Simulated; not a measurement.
# Tl, PBEsol: a self-consistent calculation at fixed positions

Program: an electronic-structure code (development build), plane waves with its own PAW datasets. The system is an isolated atom, molecule or cluster in a periodic box.

## Input

Lengths are in Å, energies in eV and positions fractional. Keys for the starting density, mixing and convergence are left out.

```yaml
crystal:
  lattice:
    - [8.609204, 0.0, 0.0]
    - [0.0, 8.609204, 0.0]
    - [0.0, 0.0, 8.609204]
  atoms:
    - { symbol: Tl, position: [0.5, 0.5, 0.5], spin: 1.0 }
kpoints:
  mp_grid: { grid: [1, 1, 1], shift: [0.0, 0.0, 0.0] }
magnetization:
  spin_polarized: true
scf:
  occupations: { method: fermi_dirac }
hamiltonian:
  pseudopotentials: { kind: paw }
  xc: pbesol
basis:
  ecutwfc: 420
```

## Result

- Free energy: -11293.3749 eV per cell, -11293.3749 eV per atom (its zero depends on the PAW datasets)
- Energy extrapolated to zero smearing: -11293.2789 eV per cell
- Valence electrons: 13
- k-points at the start of the run: 1
- Spin: collinear
- Total spin moment of the cell: about 1.0 μB

Electrons near each atom are the smooth valence density's integral over a sphere (radii in Å: Tl 1.40). The spheres may overlap, only waves up to 11 Å⁻¹ are summed, and the values aren't ionic charges. The spin moments are the program's own, from other spheres that don't overlap.

| Atom | Electrons | Spin moment, μB |
|---|---|---|
| Tl 1 | 11.15 | 0.98 |

Long-wave Fourier components of the smooth valence density, as its integral over the cell times exp(-iG·r), in electrons:

| h k l | d, Å | Re | Im |
|---|---|---|---|
| 0 0 1 | 8.609 | -11.8 | 0.00 |
| 0 1 0 | 8.609 | -11.8 | 0.00 |
| 1 0 0 | 8.609 | -11.8 | 0.00 |
| 0 1 1 | 6.088 | 10.8 | 0.00 |
| 0 1 -1 | 6.088 | 10.8 | 0.00 |
| 1 0 1 | 6.088 | 10.8 | 0.00 |
| 1 0 -1 | 6.088 | 10.8 | 0.00 |
| 1 1 0 | 6.088 | 10.8 | 0.00 |
| 1 -1 0 | 6.088 | 10.8 | 0.00 |
| 1 1 1 | 4.971 | -10.0 | 0.00 |
| 1 1 -1 | 4.971 | -10.0 | 0.00 |
| 1 -1 1 | 4.971 | -10.0 | 0.00 |
| 1 -1 -1 | 4.971 | -10.0 | 0.00 |
| 0 0 2 | 4.305 | 9.26 | 0.00 |

This state isn't known to be the ground state.
